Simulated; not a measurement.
# Pb4O2F2Cl2, a composed functional: a self-consistent calculation at fixed positions

Program: an electronic-structure code (development build), plane waves with its own PAW datasets. The cell is disordered. It was generated, and needn't be a real material.

## Input

Lengths are in Å, energies in eV and positions fractional. Keys for the starting density, mixing and convergence are left out.

```yaml
crystal:
  lattice:
    - [6.18661, 0.321339, -0.348544]
    - [0.348725, 5.845516, -0.700051]
    - [-0.427512, 0.820855, 5.848216]
  atoms:
    - { symbol: Pb, position: [0.163943, 0.864272, 0.750236] }
    - { symbol: Pb, position: [0.744865, 0.245673, 0.824618] }
    - { symbol: Pb, position: [0.411753, 0.432044, 0.37295] }
    - { symbol: Pb, position: [0.555627, 0.908238, 0.175534] }
    - { symbol: O, position: [0.887494, 0.643716, 0.994893] }
    - { symbol: O, position: [0.178109, 0.077239, 0.346594] }
    - { symbol: F, position: [0.140584, 0.779039, 0.185432] }
    - { symbol: F, position: [0.112107, 0.428024, 0.809771] }
    - { symbol: Cl, position: [0.632464, 0.770204, 0.667796] }
    - { symbol: Cl, position: [0.928655, 0.580813, 0.406266] }
kpoints:
  mp_grid: { grid: [3, 3, 3], shift: [0.5, 0.0, 0.5] }
magnetization:
  spin_polarized: false
scf:
  occupations: { method: fermi_dirac }
  lower_state_search: "off"
hamiltonian:
  pseudopotentials: { kind: paw }
  xc: { exchange: { slater: 0.48, rpbe: 0.52 }, correlation: lyp }
basis:
  ecutwfc: 420
```

## Result

- Free energy: -51648.1473 eV per cell, -5164.8147 eV per atom (its zero depends on the PAW datasets)
- Energy extrapolated to zero smearing: -51648.0311 eV per cell
- Valence electrons: 96
- k-points at the start of the run: 14
- Spin: not polarised

Electrons near each atom are the smooth valence density's integral over a sphere (radii in Å: Pb 1.40, O 0.95, F 0.96, Cl 1.28). The spheres may overlap, only waves up to 11 Å⁻¹ are summed, and the values aren't ionic charges.

| Atom | Electrons |
|---|---|
| Pb 1 | 11.77 |
| Pb 2 | 11.81 |
| Pb 3 | 11.81 |
| Pb 4 | 11.86 |
| O 5 | 5.30 |
| O 6 | 5.32 |
| F 7 | 6.58 |
| F 8 | 6.58 |
| Cl 9 | 6.17 |
| Cl 10 | 6.12 |

Long-wave Fourier components of the smooth valence density, as its integral over the cell times exp(-iG·r), in electrons:

| h k l | d, Å | Re | Im |
|---|---|---|---|
| 1 0 0 | 6.115 | 2.36 | -4.46 |
| 0 0 1 | 5.875 | 2.03 | 0.61 |
| 0 1 0 | 5.854 | -0.65 | 12.6 |
| 1 0 -1 | 4.524 | 13.3 | -4.17 |
| 1 1 0 | 4.507 | 0.36 | 2.51 |
| 0 1 1 | 4.212 | 12.1 | 1.77 |
| 0 1 -1 | 4.085 | -0.66 | 5.01 |
| 1 0 1 | 3.998 | -2.04 | 20.5 |
| 1 -1 0 | 3.997 | -10.3 | -7.63 |
| 1 1 -1 | 3.698 | -6.68 | -9.13 |
| 1 -1 -1 | 3.472 | -14.7 | 10.6 |
| 1 1 1 | 3.465 | 0.98 | 10.1 |
| 1 -1 1 | 3.159 | -15.9 | -8.70 |
| 2 0 0 | 3.058 | -2.22 | -16.1 |

This state isn't known to be the ground state.
